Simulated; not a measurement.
# HfPt, PBE: a self-consistent calculation at fixed positions

Program: an electronic-structure code (development build), plane waves with its own PAW datasets. The cell matches entry 1522741 of the Crystallography Open Database, at 0.994 times its volume per atom.

## Input

Lengths are in Å, energies in eV and positions fractional. Keys for the starting density, mixing and convergence are left out.

```yaml
crystal:
  lattice:
    - [3.223449, 0.0, 0.0]
    - [0.0, 3.223449, 0.0]
    - [0.0, 0.0, 3.223449]
  atoms:
    - { symbol: Hf, position: [0.0, 0.0, 0.0] }
    - { symbol: Pt, position: [0.5, 0.5, 0.5] }
kpoints:
  mp_grid: { grid: [6, 6, 6], shift: [0.5, 0.5, 0.5] }
magnetization:
  spin_polarized: false
scf:
  occupations: { method: fermi_dirac, width: 0.0388 }
  lower_state_search: "off"
hamiltonian:
  pseudopotentials: { kind: paw }
  xc: pbe
basis:
  ecutwfc: 420
```

## Result

- Free energy: -28246.0825 eV per cell, -14123.0413 eV per atom (its zero depends on the PAW datasets)
- Energy extrapolated to zero smearing: -28246.0792 eV per cell
- Valence electrons: 44
- k-points at the start of the run: 10
- Spin: not polarised

Electrons near each atom are the smooth valence density's integral over a sphere (radii in Å: Hf 1.40, Pt 1.40). The spheres may overlap, only waves up to 11 Å⁻¹ are summed, and the values aren't ionic charges.

| Atom | Electrons |
|---|---|
| Hf 1 | 24.18 |
| Pt 2 | 17.29 |

Long-wave Fourier components of the smooth valence density, as its integral over the cell times exp(-iG·r), in electrons:

| h k l | d, Å | Re | Im |
|---|---|---|---|
| 0 0 1 | 3.223 | 6.59 | 0.00 |
| 0 1 0 | 3.223 | 6.59 | 0.00 |
| 1 0 0 | 3.223 | 6.59 | 0.00 |
| 0 1 1 | 2.279 | 21.7 | 0.00 |
| 0 1 -1 | 2.279 | 21.7 | 0.00 |
| 1 0 1 | 2.279 | 21.7 | 0.00 |
| 1 0 -1 | 2.279 | 21.7 | 0.00 |
| 1 1 0 | 2.279 | 21.7 | 0.00 |
| 1 -1 0 | 2.279 | 21.7 | 0.00 |
| 1 1 1 | 1.861 | 5.64 | 0.00 |
| 1 1 -1 | 1.861 | 5.64 | 0.00 |
| 1 -1 1 | 1.861 | 5.64 | 0.00 |
| 1 -1 -1 | 1.861 | 5.64 | 0.00 |
| 0 0 2 | 1.612 | 12.9 | 0.00 |

This state isn't known to be the ground state.
